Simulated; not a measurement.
# HfCo2Sn, PBE: a self-consistent calculation at fixed positions

Program: an electronic-structure code (development build), plane waves with its own PAW datasets. The cell is strained, with displaced atoms. It was generated, and needn't be a real material.

## Input

Lengths are in Å, energies in eV and positions fractional. Keys for the starting density, mixing and convergence are left out.

```yaml
crystal:
  lattice:
    - [-0.013034, 3.064912, 3.070543]
    - [3.074932, -0.03766, 3.095169]
    - [3.063972, 3.078579, -0.026701]
  atoms:
    - { symbol: Hf, position: [0.01535, 0.974617, 0.008065] }
    - { symbol: Co, position: [0.211702, 0.208375, 0.240596] }
    - { symbol: Co, position: [0.802042, 0.795471, 0.666281] }
    - { symbol: Sn, position: [0.484729, 0.459355, 0.574965] }
kpoints:
  mp_grid: { grid: [5, 5, 5], shift: [0.5, 0.5, 0.5] }
magnetization:
  spin_polarized: false
scf:
  occupations: { method: fermi_dirac }
  lower_state_search: "off"
hamiltonian:
  pseudopotentials: { kind: paw }
  xc: pbe
basis:
  ecutwfc: 420
```

## Result

- Free energy: -31998.0767 eV per cell, -7999.5192 eV per atom (its zero depends on the PAW datasets)
- Energy extrapolated to zero smearing: -31998.0197 eV per cell
- Valence electrons: 74
- k-points at the start of the run: 63
- Spin: not polarised

Electrons near each atom are the smooth valence density's integral over a sphere (radii in Å: Hf 1.40, Co 1.39, Sn 1.40). The spheres may overlap, only waves up to 11 Å⁻¹ are summed, and the values aren't ionic charges.

| Atom | Electrons |
|---|---|
| Hf 1 | 24.32 |
| Co 2 | 17.16 |
| Co 3 | 17.19 |
| Sn 4 | 12.73 |

Long-wave Fourier components of the smooth valence density, as the integral over the cell of the density times exp(-iG·r), in electrons:

| h k l | d, Å | Re | Im |
|---|---|---|---|
| 0 1 0 | 3.593 | 17.5 | 0.61 |
| 0 0 1 | 3.576 | 4.85 | 1.42 |
| 1 0 0 | 3.555 | 17.6 | -3.09 |
| 1 1 1 | 3.535 | 1.46 | -0.72 |
| 1 1 0 | 3.096 | 3.84 | 5.25 |
| 1 0 1 | 3.090 | 0.46 | -12.1 |
| 0 1 1 | 3.076 | 1.09 | -7.01 |
| 0 1 -1 | 2.205 | 34.9 | 1.25 |
| 1 -1 0 | 2.189 | 39.4 | -4.96 |
| 1 0 -1 | 2.183 | 35.1 | -3.41 |
| 1 2 1 | 2.181 | 35.4 | 6.86 |
| 1 1 2 | 2.172 | 35.5 | 6.59 |
| 2 1 1 | 2.169 | 35.4 | 1.99 |
| 1 -1 1 | 1.875 | 3.05 | -1.64 |

This state isn't known to be the ground state. Spin polarisation was switched off, and a magnetic state may lie much lower.
